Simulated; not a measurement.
# Cl3KMn, B3LYP: a self-consistent calculation at fixed positions

Program: an electronic-structure code (development build), plane waves with its own PAW datasets. The cell is a known structure type with other elements put in, then strained and with its atoms displaced. It was generated, and needn't be a real material.

## Input

Lengths are in Å, energies in eV and positions fractional. Keys for the starting density, mixing and convergence are left out.

```yaml
crystal:
  lattice:
    - [4.980122, -0.024463, -0.008699]
    - [-0.024463, 4.768545, -0.082422]
    - [-0.008699, -0.082422, 5.000469]
  atoms:
    - { symbol: Cl, position: [0.501681, 0.003064, 0.006393], spin: 0.0 }
    - { symbol: Cl, position: [0.004799, 0.501404, 0.994222], spin: 0.0 }
    - { symbol: Cl, position: [0.001868, 0.004441, 0.518397], spin: 0.0 }
    - { symbol: K, position: [0.506513, 0.499979, 0.514002], spin: 0.0 }
    - { symbol: Mn, position: [0.996736, 0.997448, 0.996455], spin: 4.5 }
kpoints:
  mp_grid: { grid: [2, 2, 2], shift: [0, 0, 0] }
magnetization:
  spin_polarized: true
scf:
  occupations: { method: gaussian, width: 0.0217 }
hamiltonian:
  pseudopotentials: { kind: paw }
  xc: b3lyp
basis:
  ecutwfc: 420
```

## Result

The hybrid ran on the mesh above. Its free energy and density were then corrected to a 4×4×4 mesh, by adding the change that a BLYP run showed between the two meshes.

- Free energy: -8711.7041 eV per cell, -1742.3408 eV per atom (its zero depends on the PAW datasets)
- Valence electrons: 45
- k-points at the start of the run: 8
- Spin: collinear
- Total spin moment of the cell: about 5.0 μB

Electrons near each atom are the smooth valence density's integral over a sphere (radii in Å: Cl 1.28, K 1.40, Mn 1.40). The spheres may overlap, only waves up to 11 Å⁻¹ are summed, and the values aren't ionic charges. The spin moments are the program's own, from other spheres that don't overlap.

| Atom | Electrons | Spin moment, μB |
|---|---|---|
| Cl 1 | 6.31 | 0.07 |
| Cl 2 | 6.35 | 0.07 |
| Cl 3 | 6.31 | 0.07 |
| K 4 | 7.79 | 0.00 |
| Mn 5 | 14.06 | 4.36 |

Long-wave Fourier components of the smooth valence density, as the integral over the cell of the density times exp(-iG·r), in electrons:

| h k l | d, Å | Re | Im |
|---|---|---|---|
| 0 0 1 | 4.998 | 11.3 | 1.53 |
| 1 0 0 | 4.980 | 11.3 | 0.37 |
| 0 1 0 | 4.766 | 11.1 | 0.00 |
| 1 0 -1 | 3.534 | 12.5 | -0.62 |
| 1 0 1 | 3.521 | 12.5 | 0.56 |
| 0 1 -1 | 3.509 | 12.5 | 0.33 |
| 1 -1 0 | 3.461 | 12.4 | -0.06 |
| 1 1 0 | 3.426 | 12.4 | 0.31 |
| 0 1 1 | 3.393 | 12.4 | 0.18 |
| 1 -1 1 | 2.875 | -4.75 | 1.30 |
| 1 1 -1 | 2.862 | -4.72 | -0.13 |
| 1 -1 -1 | 2.817 | -4.46 | -0.81 |
| 1 1 1 | 2.791 | -4.29 | 1.93 |
| 0 0 2 | 2.499 | 21.0 | -0.94 |

This state isn't known to be the ground state. The atoms' spin moments are those before the correction to the finer mesh.
